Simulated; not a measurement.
# MoBeSr2O6, PBEsol: a self-consistent calculation at fixed positions

Program: an electronic-structure code (development build), plane waves with its own PAW datasets. The cell is a slab in vacuum. It was generated, and needn't be a real material.

## Input

Lengths are in Å, energies in eV and positions fractional. Keys for the starting density, mixing and convergence are left out.

```yaml
crystal:
  lattice:
    - [5.60567, 0.0, 0.0]
    - [2.798132, 4.828119, 0.0]
    - [0.0, 0.0, 20.78208132]
  atoms:
    - { symbol: Mo, position: [0.052769, 0.03614, 0.4090062] }
    - { symbol: Be, position: [0.725922, 0.76178, 0.52882465] }
    - { symbol: Sr, position: [0.370691, 0.409346, 0.46025448] }
    - { symbol: Sr, position: [0.069127, 0.091403, 0.59099381] }
    - { symbol: O, position: [0.862801, 0.360924, 0.45907753] }
    - { symbol: O, position: [0.382652, 0.845414, 0.47379455] }
    - { symbol: O, position: [0.559454, 0.021548, 0.57731908] }
    - { symbol: O, position: [0.059414, 0.531011, 0.5647491] }
    - { symbol: O, position: [0.503482, 0.555296, 0.58305484] }
    - { symbol: O, position: [0.856712, 0.890807, 0.46860772] }
kpoints:
  mp_grid: { grid: [4, 4, 1], shift: [0.0, 0.0, 0.0] }
magnetization:
  spin_polarized: false
scf:
  occupations: { method: methfessel_paxton, width: 0.02 }
  lower_state_search: "off"
hamiltonian:
  pseudopotentials: { kind: paw }
  xc: pbesol
efield:
  axis: 3
  dipole_correction: true
basis:
  ecutwfc: 420
```

## Result

- Free energy: -15331.7673 eV per cell, -1533.1767 eV per atom (its zero depends on the PAW datasets)
- Energy extrapolated to zero smearing: -15331.7675 eV per cell
- Valence electrons: 72
- k-points at the start of the run: 10
- Spin: not polarised

Electrons near each atom are the smooth valence density's integral over a sphere (radii in Å: Mo 1.40, Be 1.31, Sr 1.40, O 0.95). The spheres may overlap, only waves up to 11 Å⁻¹ are summed, and the values aren't ionic charges.

| Atom | Electrons |
|---|---|
| Mo 1 | 12.67 |
| Be 2 | 2.89 |
| Sr 3 | 8.02 |
| Sr 4 | 7.95 |
| O 5 | 5.53 |
| O 6 | 5.48 |
| O 7 | 5.47 |
| O 8 | 5.44 |
| O 9 | 5.28 |
| O 10 | 5.53 |

Long-wave Fourier components of the smooth valence density, as its integral over the cell times exp(-iG·r), in electrons:

| h k l | d, Å | Re | Im |
|---|---|---|---|
| 0 0 1 | 20.782 | -64.7 | 0.31 |
| 0 0 2 | 10.391 | 45.5 | -0.06 |
| 0 0 3 | 6.927 | -21.2 | -1.42 |
| 0 0 4 | 5.196 | -1.08 | 4.52 |
| 1 0 0 | 4.850 | 8.76 | -5.41 |
| 1 1 0 | 4.846 | 10.1 | -6.33 |
| 0 1 0 | 4.828 | 9.09 | -2.75 |
| 1 0 1 | 4.723 | -7.62 | -0.55 |
| 1 0 -1 | 4.723 | -6.45 | 9.51 |
| 1 1 1 | 4.719 | -9.14 | -0.43 |
| 1 1 -1 | 4.719 | -7.19 | 10.1 |
| 0 1 1 | 4.703 | -8.15 | -1.83 |
| 0 1 -1 | 4.703 | -6.10 | 5.61 |
| 1 0 2 | 4.395 | 3.56 | 6.05 |

This state isn't known to be the ground state.
